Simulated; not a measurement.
# In2Sb4S8Br2, PBEsol: a self-consistent calculation at fixed positions

Program: an electronic-structure code (development build), plane waves with its own PAW datasets. The cell is a known structure type with other elements put in, then strained and with its atoms displaced. It was generated, and needn't be a real material.

## Input

Lengths are in Å, energies in eV and positions fractional. Keys for the starting density, mixing and convergence are left out.

```yaml
crystal:
  lattice:
    - [-0.050692, 3.831262, 0.032906]
    - [10.068461, -2.047187, 0.041888]
    - [-4.682733, 1.889302, -10.211925]
  atoms:
    - { symbol: In, position: [0.357511, 0.131009, 0.425655] }
    - { symbol: In, position: [0.665394, 0.897908, 0.560328] }
    - { symbol: Sb, position: [0.033127, 0.320987, 0.213381] }
    - { symbol: Sb, position: [0.004085, 0.718253, 0.782296] }
    - { symbol: Sb, position: [0.321862, 0.677594, 0.085746] }
    - { symbol: Sb, position: [0.688095, 0.310831, 0.903157] }
    - { symbol: S, position: [0.255514, 0.096137, 0.671513] }
    - { symbol: S, position: [0.755201, 0.915876, 0.339018] }
    - { symbol: S, position: [0.689336, 0.515694, 0.147014] }
    - { symbol: S, position: [0.305258, 0.50807, 0.859116] }
    - { symbol: S, position: [0.514236, 0.13599, 0.219481] }
    - { symbol: S, position: [0.54839, 0.845449, 0.775193] }
    - { symbol: S, position: [0.134563, 0.181287, 0.974962] }
    - { symbol: S, position: [0.821503, 0.816423, 0.010692] }
    - { symbol: Br, position: [0.909469, 0.31122, 0.529467] }
    - { symbol: Br, position: [0.096946, 0.647742, 0.464294] }
kpoints:
  mp_grid: { grid: [5, 2, 2], shift: [0.0, 0.5, 0.5] }
magnetization:
  spin_polarized: false
scf:
  occupations: { method: fermi_dirac }
  lower_state_search: "off"
hamiltonian:
  pseudopotentials: { kind: paw }
  xc: pbesol
basis:
  ecutwfc: 420
```

## Result

- Free energy: -49239.7414 eV per cell, -3077.4838 eV per atom (its zero depends on the PAW datasets)
- Energy extrapolated to zero smearing: -49239.7368 eV per cell
- Valence electrons: 148
- k-points at the start of the run: 10
- Spin: not polarised

Electrons near each atom are the smooth valence density's integral over a sphere (radii in Å: In 1.40, Sb 1.40, S 1.32, Br 1.40). The spheres may overlap, only waves up to 11 Å⁻¹ are summed, and the values aren't ionic charges.

| Atom | Electrons |
|---|---|
| In 1 | 11.53 |
| In 2 | 11.32 |
| Sb 3 | 12.96 |
| Sb 4 | 13.29 |
| Sb 5 | 13.04 |
| Sb 6 | 12.90 |
| S 7 | 5.20 |
| S 8 | 5.20 |
| S 9 | 5.22 |
| S 10 | 5.27 |
| S 11 | 5.34 |
| S 12 | 5.54 |
| S 13 | 5.32 |
| S 14 | 5.39 |
| Br 15 | 6.15 |
| Br 16 | 6.02 |

Long-wave Fourier components of the smooth valence density, as its integral over the cell times exp(-iG·r), in electrons:

| h k l | d, Å | Re | Im |
|---|---|---|---|
| 0 0 1 | 10.200 | 9.11 | 0.26 |
| 0 1 0 | 9.113 | 1.15 | -0.78 |
| 0 1 -1 | 8.902 | -9.10 | -0.81 |
| 0 1 1 | 5.708 | -41.0 | 5.20 |
| 0 1 -2 | 5.554 | -7.66 | -1.94 |
| 0 0 2 | 5.100 | 4.87 | 2.60 |
| 0 2 -1 | 5.018 | -9.97 | 5.40 |
| 0 2 0 | 4.556 | -31.2 | -0.33 |
| 0 2 -2 | 4.451 | 0.57 | 0.02 |
| 0 1 2 | 3.819 | 16.7 | 0.86 |
| 1 -1 1 | 3.756 | 12.4 | 1.46 |
| 0 1 -3 | 3.741 | -16.3 | 1.55 |
| 1 0 0 | 3.732 | 3.05 | 0.32 |
| 1 -1 0 | 3.663 | -13.3 | 4.00 |

This state isn't known to be the ground state.
